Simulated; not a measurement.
# Sb4I2S4, PBE: a self-consistent calculation at fixed positions

Program: an electronic-structure code (development build), plane waves with its own PAW datasets. The cell is a known structure type with other elements put in, then strained and with its atoms displaced. It was generated, and needn't be a real material.

## Input

Lengths are in Å, energies in eV and positions fractional. Keys for the starting density, mixing and convergence are left out.

```yaml
crystal:
  lattice:
    - [0.007063, 4.21174, 0.03392]
    - [5.757301, -2.09628, -0.016964]
    - [-0.047005, 2.008999, -12.085515]
  atoms:
    - { symbol: Sb, position: [0.920057, 0.715863, 0.825888] }
    - { symbol: Sb, position: [0.06957, 0.278804, 0.163446] }
    - { symbol: Sb, position: [0.763892, 0.205078, 0.603852] }
    - { symbol: Sb, position: [0.193728, 0.779499, 0.383215] }
    - { symbol: I, position: [0.405021, 0.788439, 0.992258] }
    - { symbol: I, position: [0.60912, 0.223302, 0.017653] }
    - { symbol: S, position: [0.242624, 0.180011, 0.758751] }
    - { symbol: S, position: [0.753029, 0.798207, 0.243081] }
    - { symbol: S, position: [0.557215, 0.759149, 0.594193] }
    - { symbol: S, position: [0.398932, 0.217774, 0.408425] }
kpoints:
  mp_grid: { grid: [5, 3, 2], shift: [0.5, 0.5, 0.5] }
magnetization:
  spin_polarized: false
scf:
  occupations: { method: methfessel_paxton, width: 0.0874 }
  lower_state_search: "off"
hamiltonian:
  pseudopotentials: { kind: paw }
  xc: pbe
basis:
  ecutwfc: 420
```

## Result

- Free energy: -44567.8174 eV per cell, -4456.7817 eV per atom (its zero depends on the PAW datasets)
- Energy extrapolated to zero smearing: -44567.8170 eV per cell
- Valence electrons: 118
- k-points at the start of the run: 15
- Spin: not polarised

Electrons near each atom are the smooth valence density's integral over a sphere (radii in Å: Sb 1.40, I 1.40, S 1.32). The spheres may overlap, only waves up to 11 Å⁻¹ are summed, and the values aren't ionic charges.

| Atom | Electrons |
|---|---|
| Sb 1 | 12.83 |
| Sb 2 | 12.93 |
| Sb 3 | 12.79 |
| Sb 4 | 12.82 |
| I 5 | 15.21 |
| I 6 | 15.26 |
| S 7 | 5.13 |
| S 8 | 5.15 |
| S 9 | 5.10 |
| S 10 | 5.13 |

Long-wave Fourier components of the smooth valence density, as its integral over the cell times exp(-iG·r), in electrons:

| h k l | d, Å | Re | Im |
|---|---|---|---|
| 0 0 1 | 12.101 | 15.5 | -1.36 |
| 0 0 2 | 6.051 | 14.2 | -2.28 |
| 0 1 0 | 5.761 | 11.4 | 0.32 |
| 0 1 -1 | 5.210 | 2.50 | -0.83 |
| 0 1 1 | 5.193 | -6.33 | -0.28 |
| 0 1 -2 | 4.181 | 40.9 | -2.37 |
| 0 1 2 | 4.164 | -29.0 | -3.68 |
| 0 0 3 | 4.034 | 13.2 | -3.19 |
| 1 0 0 | 3.918 | -2.20 | 1.18 |
| 1 -1 0 | 3.908 | -21.7 | -1.52 |
| 1 0 1 | 3.897 | -22.8 | -0.99 |
| 1 -1 1 | 3.891 | 6.53 | 2.34 |
| 1 0 -1 | 3.578 | 5.96 | 1.95 |
| 1 -1 -1 | 3.568 | -11.2 | 0.98 |

This state isn't known to be the ground state.
